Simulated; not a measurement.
# F12Br2Au2, PBE: a self-consistent calculation at fixed positions

Program: an electronic-structure code (development build), plane waves with its own PAW datasets. The cell is strained, with displaced atoms. It was generated, and needn't be a real material.

## Input

Lengths are in Å, energies in eV and positions fractional. Keys for the starting density, mixing and convergence are left out.

```yaml
crystal:
  lattice:
    - [5.395846, 0.007147, 0.038328]
    - [0.007694, 6.00225, -0.014443]
    - [-1.660093, -0.023517, 8.691677]
  atoms:
    - { symbol: F, position: [0.333094, 0.053622, 0.301531] }
    - { symbol: F, position: [0.604921, 0.583319, 0.696038] }
    - { symbol: F, position: [0.819651, 0.899072, 0.437159] }
    - { symbol: F, position: [0.197371, 0.403407, 0.580888] }
    - { symbol: F, position: [0.714321, 0.461354, 0.370021] }
    - { symbol: F, position: [0.283602, 0.974461, 0.618272] }
    - { symbol: F, position: [0.280227, 0.00526, 0.951911] }
    - { symbol: F, position: [0.739397, 0.536918, 0.034775] }
    - { symbol: F, position: [0.187568, 0.448175, 0.910953] }
    - { symbol: F, position: [0.825965, 0.919733, 0.061918] }
    - { symbol: Br, position: [0.472121, 0.277526, 0.677156] }
    - { symbol: Br, position: [0.538579, 0.739294, 0.331543] }
    - { symbol: Au, position: [0.2824, 0.245127, 0.099732] }
    - { symbol: Au, position: [0.758804, 0.776809, 0.910676] }
    - { symbol: F, position: [0.243971, 0.573974, 0.226252] }
    - { symbol: F, position: [0.759422, 0.087275, 0.765972] }
kpoints:
  mp_grid: { grid: [4, 3, 2], shift: [0.0, 0.5, 0.5] }
magnetization:
  spin_polarized: false
scf:
  occupations: { method: fermi_dirac }
  lower_state_search: "off"
hamiltonian:
  pseudopotentials: { kind: paw }
  xc: pbe
basis:
  ecutwfc: 420
```

## Result

- Free energy: -41542.8492 eV per cell, -2596.4281 eV per atom (its zero depends on the PAW datasets)
- Energy extrapolated to zero smearing: -41542.8061 eV per cell
- Valence electrons: 136
- k-points at the start of the run: 12
- Spin: not polarised

Electrons near each atom are the smooth valence density's integral over a sphere (radii in Å: F 0.96, Br 1.40, Au 1.40). The spheres may overlap, only waves up to 11 Å⁻¹ are summed, and the values aren't ionic charges.

| Atom | Electrons |
|---|---|
| F 1 | 6.59 |
| F 2 | 6.64 |
| F 3 | 6.59 |
| F 4 | 6.69 |
| F 5 | 6.58 |
| F 6 | 6.53 |
| F 7 | 6.62 |
| F 8 | 6.71 |
| F 9 | 6.58 |
| F 10 | 7.12 |
| Br 11 | 6.56 |
| Br 12 | 6.25 |
| Au 13 | 17.67 |
| Au 14 | 19.09 |
| F 15 | 6.62 |
| F 16 | 6.64 |

Long-wave Fourier components of the smooth valence density, as its integral over the cell times exp(-iG·r), in electrons:

| h k l | d, Å | Re | Im |
|---|---|---|---|
| 0 0 1 | 8.703 | 24.0 | 1.21 |
| 0 1 0 | 6.002 | 1.98 | 2.45 |
| 1 0 0 | 5.307 | -13.6 | -1.59 |
| 0 1 -1 | 4.952 | 5.75 | -0.88 |
| 1 0 -1 | 4.946 | 20.2 | 0.93 |
| 0 1 1 | 4.930 | -1.71 | 5.14 |
| 0 0 2 | 4.352 | 10.2 | 0.06 |
| 1 0 1 | 4.206 | -7.91 | 1.79 |
| 1 1 0 | 3.979 | -34.4 | 3.17 |
| 1 -1 0 | 3.973 | 38.9 | -3.12 |
| 1 1 -1 | 3.825 | -19.0 | 4.06 |
| 1 -1 -1 | 3.809 | 24.4 | -1.36 |
| 1 0 -2 | 3.710 | 41.8 | 0.63 |
| 0 1 -2 | 3.531 | 27.0 | 0.67 |

This state isn't known to be the ground state.
